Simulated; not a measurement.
# HSnGaCa, PBE: a self-consistent calculation at fixed positions

Program: an electronic-structure code (development build), plane waves with its own PAW datasets. The cell is strained, with displaced atoms. It was generated, and needn't be a real material.

## Input

Lengths are in Å, energies in eV and positions fractional. Keys for the starting density, mixing and convergence are left out.

```yaml
crystal:
  lattice:
    - [2.208808, 3.844031, 0.007217]
    - [-2.266281, 3.877213, -0.05338]
    - [0.068649, -0.030194, 4.938407]
  atoms:
    - { symbol: H, position: [0.649534, 0.669292, 0.983063] }
    - { symbol: Sn, position: [0.319725, 0.326715, 0.452298] }
    - { symbol: Ga, position: [0.698552, 0.648618, 0.619455] }
    - { symbol: Ca, position: [0.99062, 0.032927, 0.97052] }
kpoints:
  mp_grid: { grid: [5, 5, 4], shift: [0.5, 0.5, 0.0] }
magnetization:
  spin_polarized: false
scf:
  occupations: { method: fermi_dirac }
  lower_state_search: "off"
hamiltonian:
  pseudopotentials: { kind: paw }
  xc: pbe
basis:
  ecutwfc: 420
```

## Result

- Free energy: -11641.2526 eV per cell, -2910.3132 eV per atom (its zero depends on the PAW datasets)
- Energy extrapolated to zero smearing: -11641.2504 eV per cell
- Valence electrons: 38
- k-points at the start of the run: 51
- Spin: not polarised

Electrons near each atom are the smooth valence density's integral over a sphere (radii in Å: H 0.66, Sn 1.40, Ga 1.40, Ca 1.40). The spheres may overlap, only waves up to 11 Å⁻¹ are summed, and the values aren't ionic charges.

| Atom | Electrons |
|---|---|
| H 1 | 0.63 |
| Sn 2 | 12.34 |
| Ga 3 | 12.16 |
| Ca 4 | 8.38 |

Long-wave Fourier components of the smooth valence density, as its integral over the cell times exp(-iG·r), in electrons:

| h k l | d, Å | Re | Im |
|---|---|---|---|
| 0 0 1 | 4.937 | -10.4 | 5.80 |
| 0 1 0 | 3.895 | -4.59 | -1.24 |
| 1 1 0 | 3.860 | -5.64 | -2.27 |
| 1 0 0 | 3.846 | -1.33 | 1.80 |
| 0 1 -1 | 3.103 | 20.0 | 2.70 |
| 1 0 1 | 3.060 | 2.31 | 1.79 |
| 1 1 -1 | 3.058 | 6.52 | -1.21 |
| 1 1 1 | 3.024 | 21.0 | -3.29 |
| 0 1 1 | 3.015 | 5.58 | -0.53 |
| 1 0 -1 | 3.009 | 18.7 | 1.56 |
| 0 0 2 | 2.468 | 11.0 | -2.48 |
| 1 2 0 | 2.245 | 17.9 | -0.20 |
| 1 -1 0 | 2.237 | 17.6 | -0.89 |
| 2 1 0 | 2.217 | 17.5 | -1.13 |

This state isn't known to be the ground state.
